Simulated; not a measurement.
# C2OF2H4, PBE: a self-consistent calculation at fixed positions

Program: an electronic-structure code (development build), plane waves with its own PAW datasets. The system is an isolated atom, molecule or cluster in a periodic box.

## Input

Lengths are in Å, energies in eV and positions fractional. Keys for the starting density, mixing and convergence are left out.

```yaml
crystal:
  lattice:
    - [12.979549, 0.0, 0.0]
    - [0.0, 13.725344, 0.0]
    - [0.0, 0.0, 12.038161]
  atoms:
    - { symbol: C, position: [0.54622502, 0.565414508, 0.517292631] }
    - { symbol: O, position: [0.497287411, 0.488225172, 0.568598289] }
    - { symbol: C, position: [0.444099937, 0.4283317, 0.496346162] }
    - { symbol: F, position: [0.479617137, 0.621628203, 0.467416265] }
    - { symbol: H, position: [0.586981624, 0.533922403, 0.448355436] }
    - { symbol: H, position: [0.599887238, 0.59969646, 0.562174658] }
    - { symbol: H, position: [0.402011946, 0.378371797, 0.540405769] }
    - { symbol: H, position: [0.400112762, 0.47211967, 0.444295933] }
    - { symbol: F, position: [0.521754078, 0.381112581, 0.431401711] }
kpoints:
  mp_grid: { grid: [1, 1, 1], shift: [0.0, 0.0, 0.0] }
magnetization:
  spin_polarized: false
scf:
  occupations: { method: fixed }
  lower_state_search: "off"
hamiltonian:
  pseudopotentials: { kind: paw }
  xc: pbe
basis:
  ecutwfc: 420
```

## Result

- Free energy: -2747.4593 eV per cell, -305.2733 eV per atom (its zero depends on the PAW datasets)
- Valence electrons: 32
- k-points at the start of the run: 1
- Spin: not polarised

Electrons near each atom are the smooth valence density's integral over a sphere (radii in Å: C 1.06, O 0.95, F 0.96, H 0.66). The spheres may overlap, only waves up to 11 Å⁻¹ are summed, and the values aren't ionic charges.

| Atom | Electrons |
|---|---|
| C 1 | 5.53 |
| O 2 | 6.05 |
| C 3 | 5.08 |
| F 4 | 6.92 |
| H 5 | 0.93 |
| H 6 | 1.01 |
| H 7 | 0.97 |
| H 8 | 0.96 |
| F 9 | 6.78 |

Long-wave Fourier components of the smooth valence density, as its integral over the cell times exp(-iG·r), in electrons:

| h k l | d, Å | Re | Im |
|---|---|---|---|
| 0 1 0 | 13.725 | -26.4 | -0.59 |
| 1 0 0 | 12.979 | -30.2 | -0.28 |
| 0 0 1 | 12.038 | -29.6 | -1.56 |
| 1 1 0 | 9.431 | 24.3 | 0.73 |
| 1 -1 0 | 9.431 | 25.4 | -0.31 |
| 0 1 1 | 9.050 | 23.4 | 0.73 |
| 0 1 -1 | 9.050 | 25.4 | -0.29 |
| 1 0 1 | 8.826 | 27.9 | 1.88 |
| 1 0 -1 | 8.826 | 27.9 | -1.17 |
| 1 1 1 | 7.424 | -21.4 | -1.44 |
| 1 1 -1 | 7.424 | -23.5 | 0.61 |
| 1 -1 1 | 7.424 | -24.5 | -0.03 |
| 1 -1 -1 | 7.424 | -22.5 | -0.17 |
| 0 2 0 | 6.863 | 12.9 | 1.05 |

This state isn't known to be the ground state.
